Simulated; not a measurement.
# Fe6Sn2, PBE: a self-consistent calculation at fixed positions

Program: an electronic-structure code (development build), plane waves with its own PAW datasets. The cell is a known structure type with other elements put in, then strained and with its atoms displaced. It was generated, and needn't be a real material.

## Input

Lengths are in Å, energies in eV and positions fractional. Keys for the starting density, mixing and convergence are left out.

```yaml
crystal:
  lattice:
    - [4.855338, 0.021642, 0.068608]
    - [0.021642, 4.754604, -0.025341]
    - [0.068608, -0.025341, 4.798251]
  atoms:
    - { symbol: Fe, position: [0.292693, 0.972126, 0.497896] }
    - { symbol: Fe, position: [0.537665, 0.769466, 0.061361] }
    - { symbol: Fe, position: [0.772757, 0.963755, 0.476112] }
    - { symbol: Fe, position: [0.502377, 0.24697, 0.002846] }
    - { symbol: Fe, position: [0.024627, 0.481284, 0.708422] }
    - { symbol: Fe, position: [0.020625, 0.487077, 0.25037] }
    - { symbol: Sn, position: [0.001576, 0.00355, 0.034518] }
    - { symbol: Sn, position: [0.543195, 0.441885, 0.435716] }
kpoints:
  mp_grid: { grid: [4, 4, 4], shift: [0.5, 0.0, 0.0] }
magnetization:
  spin_polarized: false
scf:
  occupations: { method: cold, width: 0.0161 }
  lower_state_search: "off"
hamiltonian:
  pseudopotentials: { kind: paw }
  xc: pbe
basis:
  ecutwfc: 420
```

## Result

- Free energy: -38925.1698 eV per cell, -4865.6462 eV per atom (its zero depends on the PAW datasets)
- Energy extrapolated to zero smearing: -38925.1697 eV per cell
- Valence electrons: 124
- k-points at the start of the run: 32
- Spin: not polarised

Electrons near each atom are the smooth valence density's integral over a sphere (radii in Å: Fe 1.40, Sn 1.40). The spheres may overlap, only waves up to 11 Å⁻¹ are summed, and the values aren't ionic charges.

| Atom | Electrons |
|---|---|
| Fe 1 | 15.79 |
| Fe 2 | 15.98 |
| Fe 3 | 16.00 |
| Fe 4 | 15.97 |
| Fe 5 | 15.69 |
| Fe 6 | 16.02 |
| Sn 7 | 12.68 |
| Sn 8 | 12.84 |

Long-wave Fourier components of the smooth valence density, as the integral over the cell of the density times exp(-iG·r), in electrons:

| h k l | d, Å | Re | Im |
|---|---|---|---|
| 1 0 0 | 4.854 | -1.22 | 2.76 |
| 0 0 1 | 4.797 | -3.86 | -15.0 |
| 0 1 0 | 4.754 | 2.25 | -1.47 |
| 1 0 1 | 3.461 | -4.15 | 6.41 |
| 1 1 0 | 3.412 | -13.0 | 2.42 |
| 0 1 -1 | 3.395 | -6.41 | -2.03 |
| 1 -1 0 | 3.381 | -7.33 | 0.89 |
| 1 0 -1 | 3.364 | -12.1 | -4.65 |
| 0 1 1 | 3.358 | 1.30 | -3.41 |
| 1 -1 1 | 2.800 | 9.18 | -2.14 |
| 1 1 1 | 2.797 | -0.15 | -2.10 |
| 1 1 -1 | 2.764 | 3.44 | 3.21 |
| 1 -1 -1 | 2.728 | 3.11 | 6.83 |
| 2 0 0 | 2.427 | 32.1 | -6.05 |

This state isn't known to be the ground state. Spin polarisation was switched off, and a magnetic state may lie much lower.
